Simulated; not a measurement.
# Ti4Tl2O8, PBEsol: a self-consistent calculation at fixed positions

Program: an electronic-structure code (development build), plane waves with its own PAW datasets. The cell is a known structure type with other elements put in, at an estimated volume. It was generated, and needn't be a real material.

## Input

Lengths are in Å, energies in eV and positions fractional. Keys for the starting density, mixing and convergence are left out.

```yaml
crystal:
  lattice:
    - [5.61083867, 0.0, 0.0]
    - [0.0, 9.88880953, 0.0]
    - [0.0, 0.0, 3.14983184]
  atoms:
    - { symbol: Ti, position: [0.0622, 0.3222, 0.5] }
    - { symbol: Ti, position: [0.9378, 0.6778, 0.5] }
    - { symbol: Ti, position: [0.5622, 0.1778, 0.5] }
    - { symbol: Ti, position: [0.4378, 0.8222, 0.5] }
    - { symbol: Tl, position: [0.0, 0.0, 0.0] }
    - { symbol: Tl, position: [0.5, 0.5, 0.0] }
    - { symbol: O, position: [0.2295, 0.0433, 0.5] }
    - { symbol: O, position: [0.7705, 0.9567, 0.5] }
    - { symbol: O, position: [0.7295, 0.4567, 0.5] }
    - { symbol: O, position: [0.2705, 0.5433, 0.5] }
    - { symbol: O, position: [0.3722, 0.3141, 0.0] }
    - { symbol: O, position: [0.6278, 0.6859, 0.0] }
    - { symbol: O, position: [0.8722, 0.1859, 0.0] }
    - { symbol: O, position: [0.1278, 0.8141, 0.0] }
kpoints:
  mp_grid: { grid: [3, 2, 6], shift: [0.0, 0.0, 0.0] }
magnetization:
  spin_polarized: false
scf:
  occupations: { method: gaussian, width: 0.0612 }
  lower_state_search: "off"
hamiltonian:
  pseudopotentials: { kind: paw }
  xc: pbesol
basis:
  ecutwfc: 420
```

## Result

- Free energy: -36969.5505 eV per cell, -2640.6822 eV per atom (its zero depends on the PAW datasets)
- Energy extrapolated to zero smearing: -36969.5384 eV per cell
- Valence electrons: 122
- k-points at the start of the run: 16
- Spin: not polarised

Electrons near each atom are the smooth valence density's integral over a sphere (radii in Å: Ti 1.40, Tl 1.40, O 0.95). The spheres may overlap, only waves up to 11 Å⁻¹ are summed, and the values aren't ionic charges.

| Atom | Electrons |
|---|---|
| Ti 1 | 10.58 |
| Ti 2 | 10.58 |
| Ti 3 | 10.58 |
| Ti 4 | 10.58 |
| Tl 5 | 12.20 |
| Tl 6 | 12.20 |
| O 7 | 5.67 |
| O 8 | 5.67 |
| O 9 | 5.67 |
| O 10 | 5.67 |
| O 11 | 5.67 |
| O 12 | 5.67 |
| O 13 | 5.67 |
| O 14 | 5.67 |

Long-wave Fourier components of the smooth valence density, as its integral over the cell times exp(-iG·r), in electrons:

| h k l | d, Å | Re | Im |
|---|---|---|---|
| 1 1 0 | 4.880 | 12.8 | 0.00 |
| 1 -1 0 | 4.880 | 12.8 | 0.00 |
| 1 2 0 | 3.710 | 9.97 | 0.00 |
| 1 -2 0 | 3.710 | -9.97 | 0.00 |
| 0 0 1 | 3.150 | -15.2 | 0.00 |
| 1 3 0 | 2.842 | 28.6 | 0.00 |
| 1 -3 0 | 2.842 | 28.6 | 0.00 |
| 2 0 0 | 2.805 | 15.1 | 0.00 |
| 2 1 0 | 2.699 | -2.70 | 0.00 |
| 2 -1 0 | 2.699 | 2.70 | 0.00 |
| 0 2 1 | 2.657 | 2.78 | 0.00 |
| 0 2 -1 | 2.657 | 2.78 | 0.00 |
| 1 1 1 | 2.646 | 24.9 | 0.00 |
| 1 1 -1 | 2.646 | 24.9 | 0.00 |

This state isn't known to be the ground state.
